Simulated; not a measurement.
# Cu4Fe2Sn2S8, PBEsol +U: a self-consistent calculation at fixed positions

Program: an electronic-structure code (development build), plane waves with its own PAW datasets. The cell is a slab in vacuum. It was generated, and needn't be a real material.

## Input

Lengths are in Å, energies in eV and positions fractional. Keys for the starting density, mixing and convergence are left out.

```yaml
crystal:
  lattice:
    - [6.702532, 0.0, 0.0]
    - [-2.003845, -6.33028, 0.0]
    - [0.0, 0.0, 22.98920946]
  atoms:
    - { symbol: Cu, position: [0.110294, 0.361544, 0.45939022], spin: 1.0 }
    - { symbol: Cu, position: [0.602435, 0.846675, 0.62616165], spin: 1.0 }
    - { symbol: Cu, position: [0.614759, 0.860851, 0.45997355], spin: 1.0 }
    - { symbol: Cu, position: [0.118095, 0.338733, 0.63026132], spin: 1.0 }
    - { symbol: Fe, position: [0.118144, 0.877398, 0.3720875], spin: 4.0 }
    - { symbol: Fe, position: [0.605992, 0.354911, 0.54292241], spin: 4.0 }
    - { symbol: Sn, position: [0.623206, 0.386533, 0.37205218] }
    - { symbol: Sn, position: [0.108369, 0.866765, 0.54280696] }
    - { symbol: S, position: [0.742694, 0.767122, 0.36973868] }
    - { symbol: S, position: [0.253537, 0.246197, 0.54349454] }
    - { symbol: S, position: [0.749976, 0.234235, 0.45867592] }
    - { symbol: S, position: [0.239223, 0.70918, 0.62974951] }
    - { symbol: S, position: [0.242357, 0.242965, 0.37555731] }
    - { symbol: S, position: [0.729348, 0.728967, 0.54370306] }
    - { symbol: S, position: [0.246635, 0.738182, 0.45700004] }
    - { symbol: S, position: [0.753058, 0.203682, 0.62448577] }
kpoints:
  mp_grid: { grid: [3, 3, 1], shift: [0.0, 0.0, 0.0] }
magnetization:
  spin_polarized: true
scf:
  occupations: { method: fermi_dirac }
hamiltonian:
  pseudopotentials: { kind: paw }
  xc: pbesol
  hubbard:
    projectors: all-electron-ortho-atomic
    sites:
      - { species: Cu, l: d, u_eff: 4.65 }
      - { species: Fe, l: d, u_eff: 2.99 }
efield:
  axis: 3
  dipole_correction: true
basis:
  ecutwfc: 420
```

## Result

- Free energy: -54227.5260 eV per cell, -3389.2204 eV per atom (its zero depends on the PAW datasets)
- Energy extrapolated to zero smearing: -54227.4260 eV per cell
- Valence electrons: 184
- k-points at the start of the run: 5
- Spin: collinear
- Total spin moment of the cell: about 6.9 μB

Electrons near each atom are the smooth valence density's integral over a sphere (radii in Å: Cu 1.40, Fe 1.40, Sn 1.40, S 1.32). The spheres may overlap, only waves up to 11 Å⁻¹ are summed, and the values aren't ionic charges. The spin moments are the program's own, from other spheres that don't overlap.

| Atom | Electrons | Spin moment, μB |
|---|---|---|
| Cu 1 | 18.62 | 0.01 |
| Cu 2 | 18.52 | -0.05 |
| Cu 3 | 18.61 | 0.01 |
| Cu 4 | 18.42 | -0.03 |
| Fe 5 | 15.08 | 3.33 |
| Fe 6 | 15.30 | 3.25 |
| Sn 7 | 12.24 | -0.05 |
| Sn 8 | 12.30 | 0.00 |
| S 9 | 5.31 | -0.03 |
| S 10 | 5.44 | 0.01 |
| S 11 | 5.36 | -0.04 |
| S 12 | 5.23 | -0.04 |
| S 13 | 5.35 | 0.00 |
| S 14 | 5.40 | 0.00 |
| S 15 | 5.38 | 0.03 |
| S 16 | 5.22 | -0.09 |

Long-wave Fourier components of the smooth valence density, as the integral over the cell of the density times exp(-iG·r), in electrons:

| h k l | d, Å | Re | Im |
|---|---|---|---|
| 0 0 1 | 22.989 | -151 | 4.43 |
| 0 0 2 | 11.495 | 73.6 | -5.25 |
| 0 0 3 | 7.663 | 3.27 | 0.74 |
| 1 0 0 | 6.390 | -1.00 | -0.87 |
| 0 1 0 | 6.330 | 1.69 | -0.90 |
| 1 0 1 | 6.157 | 1.60 | -2.78 |
| 1 0 -1 | 6.157 | 1.62 | 2.63 |
| 0 1 1 | 6.103 | 1.87 | -0.17 |
| 0 1 -1 | 6.103 | -3.88 | 2.72 |
| 0 0 4 | 5.747 | -39.9 | 7.68 |
| 1 0 2 | 5.585 | -1.90 | 6.97 |
| 1 0 -2 | 5.585 | -3.91 | -2.47 |
| 0 1 2 | 5.545 | -4.81 | -0.18 |
| 0 1 -2 | 5.545 | 3.33 | -4.22 |

This state isn't known to be the ground state.
